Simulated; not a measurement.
# Si4Zn16As11Ge, r2SCAN: a self-consistent calculation at fixed positions

Program: an electronic-structure code (development build), plane waves with its own PAW datasets. The cell is a crystal's, with a point defect. It was generated, and needn't be a real material.

## Input

Lengths are in Å, energies in eV and positions fractional. Keys for the starting density, mixing and convergence are left out.

```yaml
crystal:
  lattice:
    - [7.696949, 3.84303, -0.017352]
    - [-0.006337, 7.698735, -0.012971]
    - [3.836572, -0.019269, 9.52435]
  atoms:
    - { symbol: Si, position: [0.238651, 0.373185, 0.498425] }
    - { symbol: Si, position: [0.252024, 0.902477, 0.491342] }
    - { symbol: Si, position: [0.741478, 0.115757, 0.520354] }
    - { symbol: Si, position: [0.740944, 0.630957, 0.500606] }
    - { symbol: Zn, position: [0.428343, 0.04228, 0.157874] }
    - { symbol: Zn, position: [0.416864, 0.548845, 0.158572] }
    - { symbol: Zn, position: [0.906397, 0.308101, 0.166532] }
    - { symbol: Zn, position: [0.932814, 0.77731, 0.159516] }
    - { symbol: Zn, position: [0.164275, 0.422776, 0.154113] }
    - { symbol: Zn, position: [0.184249, 0.903147, 0.160339] }
    - { symbol: Zn, position: [0.660317, 0.161433, 0.173313] }
    - { symbol: Zn, position: [0.679453, 0.652455, 0.161065] }
    - { symbol: Zn, position: [0.069549, 0.223423, 0.843418] }
    - { symbol: Zn, position: [0.086686, 0.708769, 0.843003] }
    - { symbol: Zn, position: [0.593534, 0.458923, 0.849825] }
    - { symbol: Zn, position: [0.573522, 0.967825, 0.833462] }
    - { symbol: Zn, position: [0.32712, 0.335222, 0.850681] }
    - { symbol: Zn, position: [0.323206, 0.837179, 0.860884] }
    - { symbol: Zn, position: [0.842376, 0.071685, 0.838413] }
    - { symbol: Zn, position: [0.827347, 0.589299, 0.844952] }
    - { symbol: As, position: [0.122789, 0.18769, 0.293817] }
    - { symbol: As, position: [0.091426, 0.69812, 0.307406] }
    - { symbol: As, position: [0.618972, 0.430119, 0.275358] }
    - { symbol: As, position: [0.59135, 0.953053, 0.297675] }
    - { symbol: As, position: [0.399214, 0.063224, 0.708073] }
    - { symbol: As, position: [0.395173, 0.536995, 0.708458] }
    - { symbol: As, position: [0.900815, 0.31199, 0.731292] }
    - { symbol: As, position: [0.880165, 0.833606, 0.711891] }
    - { symbol: As, position: [0.987668, 0.999873, 0.996873] }
    - { symbol: As, position: [0.00073, 0.470996, 0.981922] }
    - { symbol: As, position: [0.50028, 0.247861, 0.003389] }
    - { symbol: Ge, position: [0.505776, 0.728195, 0.99772] }
kpoints:
  mp_grid: { grid: [3, 3, 2], shift: [0.5, 0.5, 0.0] }
magnetization:
  spin_polarized: false
scf:
  occupations: { method: gaussian, width: 0.236 }
  lower_state_search: "off"
hamiltonian:
  pseudopotentials: { kind: paw }
  xc: r2scan
basis:
  ecutwfc: 500
```

## Result

- Free energy: -113560.8827 eV per cell, -3548.7776 eV per atom (its zero depends on the PAW datasets)
- Energy extrapolated to zero smearing: -113560.7552 eV per cell
- Valence electrons: 387
- k-points at the start of the run: 10
- Spin: not polarised

Electrons near each atom are the smooth valence density's integral over a sphere (radii in Å: Si 1.40, Zn 1.40, As 1.40, Ge 1.40). The spheres may overlap, only waves up to 11 Å⁻¹ are summed, and the values aren't ionic charges.

| Atom | Electrons |
|---|---|
| Si 1 | 2.53 |
| Si 2 | 2.54 |
| Si 3 | 2.51 |
| Si 4 | 2.53 |
| Zn 5 | 11.89 |
| Zn 6 | 11.78 |
| Zn 7 | 11.89 |
| Zn 8 | 11.61 |
| Zn 9 | 11.67 |
| Zn 10 | 11.64 |
| Zn 11 | 11.97 |
| Zn 12 | 11.80 |
| Zn 13 | 12.35 |
| Zn 14 | 11.73 |
| Zn 15 | 11.85 |
| Zn 16 | 11.91 |
| Zn 17 | 11.92 |
| Zn 18 | 11.60 |
| Zn 19 | 12.09 |
| Zn 20 | 11.98 |
| As 21 | 14.36 |
| As 22 | 14.33 |
| As 23 | 14.81 |
| As 24 | 14.44 |
| As 25 | 14.43 |
| As 26 | 14.35 |
| As 27 | 14.86 |
| As 28 | 14.58 |
| As 29 | 14.62 |
| As 30 | 14.87 |
| As 31 | 14.63 |
| Ge 32 | 13.67 |

Long-wave Fourier components of the smooth valence density, as its integral over the cell times exp(-iG·r), in electrons:

| h k l | d, Å | Re | Im |
|---|---|---|---|
| 0 0 1 | 9.530 | 114 | 0.59 |
| 1 0 0 | 7.146 | 0.34 | 2.15 |
| 1 0 1 | 7.132 | -0.63 | 6.19 |
| 0 1 0 | 6.779 | -1.57 | -6.14 |
| 1 1 0 | 6.777 | -3.08 | 1.82 |
| 0 1 -1 | 6.062 | -9.94 | -4.20 |
| 1 1 1 | 6.040 | 2.49 | -5.52 |
| 1 1 -1 | 5.119 | 5.71 | -4.25 |
| 0 1 1 | 5.108 | -4.84 | -1.56 |
| 1 0 -1 | 4.907 | 2.41 | -3.04 |
| 1 0 2 | 4.894 | 1.49 | 4.30 |
| 0 0 2 | 4.765 | -94.8 | 10.1 |
| 0 1 -2 | 4.276 | -3.05 | 3.85 |
| 1 1 2 | 4.261 | 6.63 | -4.73 |

This state isn't known to be the ground state.
